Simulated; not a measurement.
# Sr2V2O4, PBE with spin-orbit coupling: a self-consistent calculation at fixed positions

Program: an electronic-structure code (development build), plane waves with its own PAW datasets. The cell is a known structure type with other elements put in, at an estimated volume. It was generated, and needn't be a real material.

## Input

Lengths are in Å, energies in eV and positions fractional. Keys for the starting density, mixing and convergence are left out.

```yaml
crystal:
  lattice:
    - [3.67101, 0.0, 0.0]
    - [1.835505, -8.386633, 0.0]
    - [0.0, 0.0, -4.013405]
  atoms:
    - { symbol: Sr, position: [0.331, 0.338, 0.75] }
    - { symbol: Sr, position: [0.669, 0.662, 0.25] }
    - { symbol: V, position: [0.061, 0.878, 0.75], spin: 2, spin_axis: [1.0, 0.0, 0.0] }
    - { symbol: V, position: [0.939, 0.122, 0.25], spin: 2, spin_axis: [1.0, 0.0, 0.0] }
    - { symbol: O, position: [0.945, 0.11, 0.75] }
    - { symbol: O, position: [0.055, 0.89, 0.25] }
    - { symbol: O, position: [0.181, 0.638, 0.75] }
    - { symbol: O, position: [0.819, 0.362, 0.25] }
kpoints:
  mp_grid: { grid: [5, 2, 5], shift: [0.0, 0.5, 0.0] }
magnetization:
  noncollinear: true
  spin_orbit: true
scf:
  occupations: { method: fermi_dirac }
hamiltonian:
  pseudopotentials: { kind: paw_fr }
  xc: pbe
basis:
  ecutwfc: 420
```

## Result

- Free energy: -15191.9805 eV per cell, -1898.9976 eV per atom (its zero depends on the PAW datasets)
- Energy extrapolated to zero smearing: -15191.8962 eV per cell
- Valence electrons: 70
- k-points at the start of the run: 15
- Spin: spinor wavefunctions
- Total spin moment of the cell: about (3.8, 0.0, 0.0) μB

Electrons near each atom are the smooth valence density's integral over a sphere (radii in Å: Sr 1.40, V 1.40, O 0.95). The spheres may overlap, only waves up to 11 Å⁻¹ are summed, and the values aren't ionic charges. The spin moments are the program's own, under a smooth weight round each atom that overlaps its neighbours', so an atom can show some of a neighbour's spin and they needn't add up to the total.

| Atom | Electrons | Spin moment (x, y, z), μB |
|---|---|---|
| Sr 1 | 8.10 | 0.02, 0.00, 0.00 |
| Sr 2 | 8.10 | 0.02, 0.00, 0.00 |
| V 3 | 12.60 | 1.51, 0.00, 0.00 |
| V 4 | 12.60 | 1.51, 0.00, 0.00 |
| O 5 | 5.74 | 0.22, 0.00, 0.00 |
| O 6 | 5.74 | 0.22, 0.00, 0.00 |
| O 7 | 5.63 | 0.09, 0.00, 0.00 |
| O 8 | 5.63 | 0.09, 0.00, 0.00 |

Long-wave Fourier components of the smooth valence density, as its integral over the cell times exp(-iG·r), in electrons:

| h k l | d, Å | Re | Im |
|---|---|---|---|
| 0 1 0 | 8.387 | 9.60 | 0.00 |
| 0 2 0 | 4.193 | -4.81 | 0.00 |
| 0 1 1 | 3.620 | -4.76 | 0.00 |
| 0 1 -1 | 3.620 | 4.76 | 0.00 |
| 1 0 0 | 3.586 | 25.0 | 0.00 |
| 1 1 0 | 3.586 | 25.0 | 0.00 |
| 1 2 0 | 3.069 | 12.1 | 0.00 |
| 1 -1 0 | 3.069 | 12.1 | 0.00 |
| 0 2 1 | 2.899 | -6.85 | 0.00 |
| 0 2 -1 | 2.899 | 6.85 | 0.00 |
| 0 3 0 | 2.796 | 1.20 | 0.00 |
| 1 0 1 | 2.674 | 17.5 | 0.00 |
| 1 0 -1 | 2.674 | -17.5 | 0.00 |
| 1 1 1 | 2.674 | -17.5 | 0.00 |

This state isn't known to be the ground state.
